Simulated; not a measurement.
# Ti2Si4H, PBEsol: a self-consistent calculation at fixed positions

Program: an electronic-structure code (development build), plane waves with its own PAW datasets. The cell is a crystal's, with a point defect. It was generated, and needn't be a real material.

## Input

Lengths are in Å, energies in eV and positions fractional. Keys for the starting density, mixing and convergence are left out.

```yaml
crystal:
  lattice:
    - [5.400482, 3.132665, 0.0322]
    - [-1.778863, 3.095777, 0.009863]
    - [0.012735, 0.020338, 4.118877]
  atoms:
    - { symbol: Ti, position: [9.3e-05, 0.015263, 0.994822] }
    - { symbol: Ti, position: [0.501192, 0.502074, 0.997262] }
    - { symbol: Si, position: [0.162635, 0.484815, 0.492668] }
    - { symbol: Si, position: [0.662021, 0.992773, 0.499943] }
    - { symbol: Si, position: [0.332289, 0.995666, 0.486563] }
    - { symbol: Si, position: [0.841664, 0.48555, 0.49063] }
    - { symbol: H, position: [0.167999, 0.52547, 0.125602] }
kpoints:
  mp_grid: { grid: [3, 5, 5], shift: [0.5, 0.0, 0.0] }
magnetization:
  spin_polarized: false
scf:
  occupations: { method: fermi_dirac }
  lower_state_search: "off"
hamiltonian:
  pseudopotentials: { kind: paw }
  xc: pbesol
total_charge: 2
basis:
  ecutwfc: 420
```

## Result

- Free energy: -7469.9890 eV per cell, -1067.1413 eV per atom (its zero depends on the PAW datasets)
- Energy extrapolated to zero smearing: -7469.8990 eV per cell
- Valence electrons: 39
- k-points at the start of the run: 38
- Spin: not polarised

Electrons near each atom are the smooth valence density's integral over a sphere (radii in Å: Ti 1.40, Si 1.40, H 0.66). The spheres may overlap, only waves up to 11 Å⁻¹ are summed, and the values aren't ionic charges.

| Atom | Electrons |
|---|---|
| Ti 1 | 10.50 |
| Ti 2 | 10.44 |
| Si 3 | 4.38 |
| Si 4 | 3.98 |
| Si 5 | 4.06 |
| Si 6 | 4.05 |
| H 7 | 0.71 |

Long-wave Fourier components of the smooth valence density, as its integral over the cell times exp(-iG·r), in electrons:

| h k l | d, Å | Re | Im |
|---|---|---|---|
| 1 0 0 | 6.243 | 0.58 | -0.80 |
| 0 0 1 | 4.119 | 10.0 | -0.51 |
| 0 1 0 | 3.570 | -0.72 | -0.78 |
| 1 0 1 | 3.454 | -0.39 | -0.48 |
| 1 0 -1 | 3.422 | 0.71 | -0.17 |
| 2 0 0 | 3.122 | 12.3 | -0.70 |
| 1 1 0 | 3.105 | 11.9 | -0.46 |
| 1 -1 0 | 3.094 | 11.8 | 1.44 |
| 0 1 1 | 2.705 | -0.34 | 0.17 |
| 0 1 -1 | 2.691 | -0.49 | -0.92 |
| 2 0 1 | 2.500 | 12.8 | 0.13 |
| 1 1 1 | 2.491 | 13.6 | 0.21 |
| 2 0 -1 | 2.475 | 13.2 | -0.95 |
| 1 -1 1 | 2.474 | 13.2 | 1.42 |

This state isn't known to be the ground state.
